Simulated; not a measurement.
# HgNi2K4, PBE: a self-consistent calculation at fixed positions

Program: an electronic-structure code (development build), plane waves with its own PAW datasets. The cell is a known structure type with other elements put in, then strained and with its atoms displaced. It was generated, and needn't be a real material.

## Input

Lengths are in Å, energies in eV and positions fractional. Keys for the starting density, mixing and convergence are left out.

```yaml
crystal:
  lattice:
    - [2.680723, 4.790889, 0.055786]
    - [-2.839224, 4.8824, -0.136824]
    - [-2.47784, 1.583017, 8.908203]
  atoms:
    - { symbol: Hg, position: [0.981787, 0.036548, 0.989378] }
    - { symbol: Ni, position: [0.104797, 0.803613, 0.258972] }
    - { symbol: Ni, position: [0.92126, 0.172517, 0.74984] }
    - { symbol: K, position: [0.373315, 0.225735, 0.160952] }
    - { symbol: K, position: [0.630688, 0.754039, 0.835168] }
    - { symbol: K, position: [0.179224, 0.590712, 0.629353] }
    - { symbol: K, position: [0.748144, 0.442464, 0.373933] }
kpoints:
  mp_grid: { grid: [4, 4, 2], shift: [0.5, 0.5, 0.5] }
magnetization:
  spin_polarized: false
scf:
  occupations: { method: fermi_dirac, width: 0.1246 }
  lower_state_search: "off"
hamiltonian:
  pseudopotentials: { kind: paw }
  xc: pbe
basis:
  ecutwfc: 420
```

## Result

- Free energy: -31640.5363 eV per cell, -4520.0766 eV per atom (its zero depends on the PAW datasets)
- Energy extrapolated to zero smearing: -31640.3861 eV per cell
- Valence electrons: 92
- k-points at the start of the run: 16
- Spin: not polarised

Electrons near each atom are the smooth valence density's integral over a sphere (radii in Å: Hg 1.40, Ni 1.38, K 1.40). The spheres may overlap, only waves up to 11 Å⁻¹ are summed, and the values aren't ionic charges.

| Atom | Electrons |
|---|---|
| Hg 1 | 18.86 |
| Ni 2 | 17.32 |
| Ni 3 | 17.67 |
| K 4 | 7.85 |
| K 5 | 7.86 |
| K 6 | 7.85 |
| K 7 | 7.85 |

Long-wave Fourier components of the smooth valence density, as its integral over the cell times exp(-iG·r), in electrons:

| h k l | d, Å | Re | Im |
|---|---|---|---|
| 0 0 1 | 9.001 | 15.0 | 1.51 |
| 1 1 0 | 4.771 | 35.9 | -2.21 |
| 0 1 1 | 4.721 | 38.3 | -2.57 |
| 1 0 0 | 4.692 | 36.5 | 0.42 |
| 0 1 0 | 4.669 | 17.9 | -1.45 |
| 1 1 1 | 4.530 | 23.0 | -2.57 |
| 0 0 2 | 4.500 | -22.3 | 3.74 |
| 1 0 -1 | 4.387 | 24.8 | -2.81 |
| 1 0 1 | 3.966 | -7.87 | 6.11 |
| 1 1 -1 | 3.959 | -7.86 | -2.67 |
| 0 1 2 | 3.820 | -4.30 | -3.40 |
| 0 1 -1 | 3.738 | 8.13 | -7.62 |
| 1 1 2 | 3.575 | 10.3 | 3.77 |
| 1 0 -2 | 3.467 | 10.2 | 2.68 |

This state isn't known to be the ground state.
